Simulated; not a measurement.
# Mn2Nb2F12, PBE +U: a self-consistent calculation at fixed positions

Program: an electronic-structure code (development build), plane waves with its own PAW datasets. The cell matches entry 1507759 of the Crystallography Open Database, at 1.023 times its volume per atom.

## Input

Lengths are in Å, energies in eV and positions fractional. Keys for the starting density, mixing and convergence are left out.

```yaml
crystal:
  lattice:
    - [5.42632294, 3.13289788, 9.67300256]
    - [-2.71316147, 1.56644894, 4.83650128]
    - [0.0, -3.1328878, 4.83650128]
  atoms:
    - { symbol: Mn, position: [0.25, 0.5, 0.5], spin: 4.5 }
    - { symbol: Mn, position: [0.75, 0.5, 0.5], spin: 4.5 }
    - { symbol: Nb, position: [0.0, 0.0, 0.0], spin: 1.0 }
    - { symbol: Nb, position: [0.5, 0.0, 0.0], spin: 1.0 }
    - { symbol: F, position: [0.17135, 0.1392, 0.7608], spin: 0.0 }
    - { symbol: F, position: [0.67135, 0.1392, 0.7608], spin: 0.0 }
    - { symbol: F, position: [0.3804, 0.3427, 0.1392], spin: 0.0 }
    - { symbol: F, position: [0.8804, 0.3427, 0.1392], spin: 0.0 }
    - { symbol: F, position: [0.0696, 0.7608, 0.3427], spin: 0.0 }
    - { symbol: F, position: [0.5696, 0.7608, 0.3427], spin: 0.0 }
    - { symbol: F, position: [0.32865, 0.8608, 0.2392], spin: 0.0 }
    - { symbol: F, position: [0.82865, 0.8608, 0.2392], spin: 0.0 }
    - { symbol: F, position: [0.1196, 0.6573, 0.8608], spin: 0.0 }
    - { symbol: F, position: [0.6196, 0.6573, 0.8608], spin: 0.0 }
    - { symbol: F, position: [0.4304, 0.2392, 0.6573], spin: 0.0 }
    - { symbol: F, position: [0.9304, 0.2392, 0.6573], spin: 0.0 }
kpoints:
  mp_grid: { grid: [2, 4, 4], shift: [0.0, 0.5, 0.5] }
magnetization:
  spin_polarized: true
scf:
  occupations: { method: fermi_dirac }
hamiltonian:
  pseudopotentials: { kind: paw }
  xc: pbe
  hubbard:
    projectors: all-electron-ortho-atomic
    sites:
      - { species: Mn, l: d, u_eff: 1.27 }
      - { species: Nb, l: d, u_eff: 2.77 }
basis:
  ecutwfc: 420
```

## Result

- Free energy: -26608.6268 eV per cell, -1663.0392 eV per atom (its zero depends on the PAW datasets)
- Energy extrapolated to zero smearing: -26608.6264 eV per cell
- Valence electrons: 140
- k-points at the start of the run: 16
- Spin: collinear
- Total spin moment of the cell: about 8.0 μB

Electrons near each atom are the smooth valence density's integral over a sphere (radii in Å: Mn 1.40, Nb 1.40, F 0.96). The spheres may overlap, only waves up to 11 Å⁻¹ are summed, and the values aren't ionic charges. The spin moments are the program's own, from other spheres that don't overlap.

| Atom | Electrons | Spin moment, μB |
|---|---|---|
| Mn 1 | 14.02 | 4.22 |
| Mn 2 | 14.02 | 4.22 |
| Nb 3 | 11.72 | -0.47 |
| Nb 4 | 11.72 | -0.47 |
| F 5 | 6.75 | 0.00 |
| F 6 | 6.75 | 0.00 |
| F 7 | 6.75 | 0.02 |
| F 8 | 6.75 | 0.02 |
| F 9 | 6.75 | 0.02 |
| F 10 | 6.75 | 0.02 |
| F 11 | 6.75 | 0.00 |
| F 12 | 6.75 | 0.00 |
| F 13 | 6.75 | 0.02 |
| F 14 | 6.75 | 0.02 |
| F 15 | 6.75 | 0.02 |
| F 16 | 6.75 | 0.02 |

Long-wave Fourier components of the smooth valence density, as the integral over the cell of the density times exp(-iG·r), in electrons:

| h k l | d, Å | Re | Im |
|---|---|---|---|
| 2 1 1 | 4.837 | -2.56 | 0.00 |
| 0 0 1 | 4.471 | -2.26 | 0.00 |
| 0 1 0 | 4.471 | -2.36 | 0.00 |
| 2 0 0 | 4.471 | -2.39 | 0.00 |
| 2 1 0 | 3.944 | 54.7 | 0.00 |
| 0 1 1 | 3.944 | 54.9 | 0.00 |
| 2 0 1 | 3.944 | 54.8 | 0.00 |
| 2 2 1 | 2.871 | 19.9 | 0.00 |
| 4 1 1 | 2.871 | 19.8 | 0.00 |
| 2 1 2 | 2.871 | 20.2 | 0.00 |
| 0 1 -1 | 2.713 | 4.28 | 0.00 |
| 2 0 -1 | 2.713 | 4.28 | 0.00 |
| 2 -1 0 | 2.713 | 4.15 | 0.00 |
| 4 2 1 | 2.469 | -9.82 | 0.00 |

This state isn't known to be the ground state.
